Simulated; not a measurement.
# Li2B2O4, LC-ωPBE: a self-consistent calculation at fixed positions

Program: an electronic-structure code (development build), plane waves with its own PAW datasets. The cell is strained, with displaced atoms. It was generated, and needn't be a real material.

## Input

Lengths are in Å, energies in eV and positions fractional. Keys for the starting density, mixing and convergence are left out.

```yaml
crystal:
  lattice:
    - [-0.023804, 4.289928, 0.013505]
    - [4.216666, -0.023804, 0.007944]
    - [2.090268, 2.122584, -3.329493]
  atoms:
    - { symbol: Li, position: [0.515433, 0.499493, 0.99415] }
    - { symbol: Li, position: [0.257893, 0.75104, 0.495713] }
    - { symbol: B, position: [0.003341, 0.000466, 0.989716] }
    - { symbol: B, position: [0.758981, 0.249341, 0.506803] }
    - { symbol: O, position: [0.370972, 0.283625, 0.744071] }
    - { symbol: O, position: [0.717337, 0.137992, 0.238091] }
    - { symbol: O, position: [0.886272, 0.984309, 0.742983] }
    - { symbol: O, position: [0.025289, 0.62836, 0.263682] }
kpoints:
  mp_grid: { grid: [3, 3, 3], shift: [0, 0, 0] }
magnetization:
  spin_polarized: false
scf:
  occupations: { method: gaussian, width: 0.0151 }
hamiltonian:
  pseudopotentials: { kind: paw }
  xc: lc_wpbe
basis:
  ecutwfc: 420
```

## Result

The hybrid ran on the mesh above. Its free energy and density were then corrected to a 5×5×5 mesh, by adding the change that a PBE run showed between the two meshes.

- Free energy: -3005.2640 eV per cell, -375.6580 eV per atom (its zero depends on the PAW datasets)
- Valence electrons: 36
- k-points at the start of the run: 14
- Spin: not polarised

Electrons near each atom are the smooth valence density's integral over a sphere (radii in Å: Li 1.40, B 1.15, O 0.95). The spheres may overlap, only waves up to 11 Å⁻¹ are summed, and the values aren't ionic charges.

| Atom | Electrons |
|---|---|
| Li 1 | 3.52 |
| Li 2 | 3.63 |
| B 3 | 4.74 |
| B 4 | 4.57 |
| O 5 | 5.95 |
| O 6 | 5.92 |
| O 7 | 6.04 |
| O 8 | 5.96 |

Long-wave Fourier components of the smooth valence density, as the integral over the cell of the density times exp(-iG·r), in electrons:

| h k l | d, Å | Re | Im |
|---|---|---|---|
| 1 0 0 | 3.620 | 3.62 | 3.31 |
| 1 0 1 | 3.599 | 3.21 | -2.33 |
| 0 1 0 | 3.572 | 3.07 | -3.98 |
| 0 1 1 | 3.559 | 3.99 | 3.03 |
| 0 0 1 | 3.340 | -0.45 | 0.16 |
| 1 -1 0 | 3.024 | -0.03 | -0.38 |
| 1 1 1 | 2.990 | 0.64 | 0.10 |
| 1 -1 -1 | 2.244 | 4.83 | -12.1 |
| 1 -1 1 | 2.240 | 3.52 | 12.1 |
| 1 1 0 | 2.236 | 4.98 | 11.0 |
| 1 1 2 | 2.220 | 4.12 | -11.9 |
| 2 0 1 | 2.145 | -5.48 | -0.52 |
| 0 2 1 | 2.108 | -4.46 | 0.98 |
| 1 0 -1 | 1.982 | -4.00 | 3.70 |

This state isn't known to be the ground state.
